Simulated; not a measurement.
# S8Lu4Cd2, a composed functional: a self-consistent calculation at fixed positions

Program: an electronic-structure code (development build), plane waves with its own PAW datasets. The cell matches entry 1537166 of the Crystallography Open Database, at 1.018 times its volume per atom.

## Input

Lengths are in Å, energies in eV and positions fractional. Keys for the starting density, mixing and convergence are left out.

```yaml
crystal:
  lattice:
    - [0.0, 5.505527, 5.505527]
    - [5.505527, 0.0, 5.505527]
    - [5.505527, 5.505527, 0.0]
  atoms:
    - { symbol: S, position: [0.378, 0.378, 0.378] }
    - { symbol: S, position: [0.384, 0.872, 0.872] }
    - { symbol: S, position: [0.378, 0.378, 0.866] }
    - { symbol: S, position: [0.872, 0.384, 0.872] }
    - { symbol: S, position: [0.866, 0.378, 0.378] }
    - { symbol: S, position: [0.872, 0.872, 0.872] }
    - { symbol: S, position: [0.378, 0.866, 0.378] }
    - { symbol: S, position: [0.872, 0.872, 0.384] }
    - { symbol: Lu, position: [0.625, 0.625, 0.625] }
    - { symbol: Lu, position: [0.125, 0.625, 0.625] }
    - { symbol: Lu, position: [0.625, 0.625, 0.125] }
    - { symbol: Lu, position: [0.625, 0.125, 0.625] }
    - { symbol: Cd, position: [0.0, 0.0, 0.0] }
    - { symbol: Cd, position: [0.25, 0.25, 0.25] }
kpoints:
  mp_grid: { grid: [3, 3, 3], shift: [0.0, 0.0, 0.0] }
magnetization:
  spin_polarized: false
scf:
  occupations: { method: fermi_dirac }
  lower_state_search: "off"
hamiltonian:
  pseudopotentials: { kind: paw }
  xc: { exchange: { rpw86: 0.82, b88: 0.18 }, correlation: pbe }
basis:
  ecutwfc: 420
```

## Result

- Free energy: -83116.0785 eV per cell, -5936.8627 eV per atom (its zero depends on the PAW datasets)
- Energy extrapolated to zero smearing: -83116.0780 eV per cell
- Valence electrons: 188
- k-points at the start of the run: 4
- Spin: not polarised

Electrons near each atom are the smooth valence density's integral over a sphere (radii in Å: S 1.32, Lu 1.40, Cd 1.40). The spheres may overlap, only waves up to 11 Å⁻¹ are summed, and the values aren't ionic charges.

| Atom | Electrons |
|---|---|
| S 1 | 5.46 |
| S 2 | 5.46 |
| S 3 | 5.46 |
| S 4 | 5.46 |
| S 5 | 5.46 |
| S 6 | 5.46 |
| S 7 | 5.46 |
| S 8 | 5.46 |
| Lu 9 | 22.82 |
| Lu 10 | 22.82 |
| Lu 11 | 22.82 |
| Lu 12 | 22.82 |
| Cd 13 | 18.86 |
| Cd 14 | 18.86 |

Long-wave Fourier components of the smooth valence density, as its integral over the cell times exp(-iG·r), in electrons:

| h k l | d, Å | Re | Im |
|---|---|---|---|
| 0 0 1 | 6.357 | -14.5 | 14.5 |
| 0 1 0 | 6.357 | -14.5 | 14.5 |
| 1 0 0 | 6.357 | -14.5 | 14.5 |
| 1 1 1 | 6.357 | -14.5 | -14.5 |
| 1 2 1 | 3.893 | 30.8 | 0.00 |
| 2 1 1 | 3.893 | 30.8 | 0.00 |
| 0 1 -1 | 3.893 | 30.8 | 0.00 |
| 1 0 -1 | 3.893 | 30.8 | 0.00 |
| 1 1 2 | 3.893 | 30.8 | 0.00 |
| 1 -1 0 | 3.893 | 30.8 | 0.00 |
| 1 1 -1 | 3.320 | 39.7 | -39.7 |
| 1 2 0 | 3.320 | 39.7 | 39.7 |
| 1 2 2 | 3.320 | 39.7 | -39.7 |
| 2 1 0 | 3.320 | 39.7 | 39.7 |

This state isn't known to be the ground state.
